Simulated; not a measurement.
# Ca2IrO6, a composed functional: a self-consistent calculation at fixed positions

Program: an electronic-structure code (development build), plane waves with its own PAW datasets. The cell is a crystal's, with a point defect. It was generated, and needn't be a real material.

## Input

Lengths are in Å, energies in eV and positions fractional. Keys for the starting density, mixing and convergence are left out.

```yaml
crystal:
  lattice:
    - [3.194677, 0.041077, 0.081839]
    - [1.532922, -4.9023, 0.153994]
    - [-0.189912, 0.167324, -6.968496]
  atoms:
    - { symbol: Ca, position: [0.816294, 0.476607, 0.758059] }
    - { symbol: Ca, position: [0.230394, 0.507741, 0.259218] }
    - { symbol: Ir, position: [0.971985, 0.002406, 0.999535] }
    - { symbol: O, position: [0.100202, 0.847749, 0.752518] }
    - { symbol: O, position: [0.920007, 0.149932, 0.272791] }
    - { symbol: O, position: [0.378629, 0.258784, 0.548744] }
    - { symbol: O, position: [0.633496, 0.725201, 0.032952] }
    - { symbol: O, position: [0.603368, 0.750662, 0.445744] }
    - { symbol: O, position: [0.381894, 0.260347, 0.953943] }
kpoints:
  mp_grid: { grid: [6, 4, 3], shift: [0.0, 0.5, 0.0] }
magnetization:
  spin_polarized: false
scf:
  occupations: { method: fermi_dirac }
  lower_state_search: "off"
hamiltonian:
  pseudopotentials: { kind: paw }
  xc: { exchange: r2scan, correlation: pbesol }
basis:
  ecutwfc: 500
```

## Result

- Free energy: -19025.9868 eV per cell, -2113.9985 eV per atom (its zero depends on the PAW datasets)
- Energy extrapolated to zero smearing: -19025.8604 eV per cell
- Valence electrons: 73
- k-points at the start of the run: 36
- Spin: not polarised

Electrons near each atom are the smooth valence density's integral over a sphere (radii in Å: Ca 1.40, Ir 1.40, O 0.95). The spheres may overlap, only waves up to 11 Å⁻¹ are summed, and the values aren't ionic charges.

| Atom | Electrons |
|---|---|
| Ca 1 | 8.67 |
| Ca 2 | 8.63 |
| Ir 3 | 16.30 |
| O 4 | 5.60 |
| O 5 | 5.52 |
| O 6 | 5.37 |
| O 7 | 5.70 |
| O 8 | 5.36 |
| O 9 | 5.74 |

Long-wave Fourier components of the smooth valence density, as its integral over the cell times exp(-iG·r), in electrons:

| h k l | d, Å | Re | Im |
|---|---|---|---|
| 0 0 1 | 6.955 | 14.3 | 0.36 |
| 0 1 0 | 4.917 | 3.06 | -0.95 |
| 0 1 -1 | 4.109 | 12.1 | 0.46 |
| 0 1 1 | 3.927 | 9.55 | 0.55 |
| 0 0 2 | 3.478 | 5.22 | 3.90 |
| 1 0 0 | 3.060 | 7.17 | 0.74 |
| 1 1 0 | 3.010 | 4.68 | 1.15 |
| 0 1 -2 | 2.906 | 14.4 | 0.43 |
| 1 0 -1 | 2.839 | 11.4 | 1.43 |
| 1 1 -1 | 2.831 | 4.69 | 2.18 |
| 0 1 2 | 2.777 | 13.4 | 0.25 |
| 1 0 1 | 2.764 | 6.24 | 3.66 |
| 1 1 1 | 2.699 | 11.2 | 0.23 |
| 0 2 0 | 2.459 | -0.61 | 0.42 |

This state isn't known to be the ground state.
